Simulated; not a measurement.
# Sm2S2, r2SCAN: a self-consistent calculation at fixed positions

Program: an electronic-structure code (development build), plane waves with its own PAW datasets. The cell matches entry 1538008 of the Crystallography Open Database, at 1.022 times its volume per atom.

## Input

Lengths are in Å, energies in eV and positions fractional. Keys for the starting density, mixing and convergence are left out.

```yaml
crystal:
  lattice:
    - [0.0, 6.00792896, 6.00792896]
    - [3.00396448, 0.0, 3.00396448]
    - [3.00396448, 3.00396448, 0.0]
  atoms:
    - { symbol: Sm, position: [0.25, 0.5, 0.5], spin: 5.0 }
    - { symbol: Sm, position: [0.75, 0.5, 0.5], spin: 5.0 }
    - { symbol: S, position: [0.0, 0.0, 0.0] }
    - { symbol: S, position: [0.5, 0.0, 0.0] }
kpoints:
  mp_grid: { grid: [3, 5, 5], shift: [0.5, 0.0, 0.0] }
magnetization:
  spin_polarized: true
scf:
  occupations: { method: fermi_dirac, width: 0.0373 }
hamiltonian:
  pseudopotentials: { kind: paw }
  xc: r2scan
basis:
  ecutwfc: 500
```

## Result

- Free energy: -18337.8062 eV per cell, -4584.4516 eV per atom (its zero depends on the PAW datasets)
- Energy extrapolated to zero smearing: -18337.7973 eV per cell
- Valence electrons: 44
- k-points at the start of the run: 24
- Spin: collinear
- Total spin moment of the cell: about 11.8 μB

Electrons near each atom are the smooth valence density's integral over a sphere (radii in Å: Sm 1.40, S 1.32). The spheres may overlap, only waves up to 11 Å⁻¹ are summed, and the values aren't ionic charges. The spin moments are the program's own, from other spheres that don't overlap.

| Atom | Electrons | Spin moment, μB |
|---|---|---|
| Sm 1 | 13.71 | 5.73 |
| Sm 2 | 13.71 | 5.73 |
| S 3 | 5.38 | -0.06 |
| S 4 | 5.38 | -0.06 |

Long-wave Fourier components of the smooth valence density, as its integral over the cell times exp(-iG·r), in electrons:

| h k l | d, Å | Re | Im |
|---|---|---|---|
| 0 0 1 | 3.469 | -13.2 | 0.00 |
| 0 1 0 | 3.469 | -13.2 | 0.00 |
| 2 0 0 | 3.469 | -13.2 | 0.00 |
| 2 1 1 | 3.469 | -13.2 | 0.00 |
| 0 1 1 | 3.004 | 23.0 | 0.00 |
| 2 0 1 | 3.004 | 23.0 | 0.00 |
| 2 1 0 | 3.004 | 23.0 | 0.00 |
| 0 1 -1 | 2.124 | 13.6 | 0.00 |
| 2 0 -1 | 2.124 | 13.6 | 0.00 |
| 2 1 2 | 2.124 | 13.6 | 0.00 |
| 2 -1 0 | 2.124 | 13.6 | 0.00 |
| 2 2 1 | 2.124 | 13.6 | 0.00 |
| 4 1 1 | 2.124 | 13.6 | 0.00 |
| 0 1 2 | 1.812 | -7.97 | 0.00 |

This state isn't known to be the ground state. An open f shell has many self-consistent states, and a run often ends in a higher one.
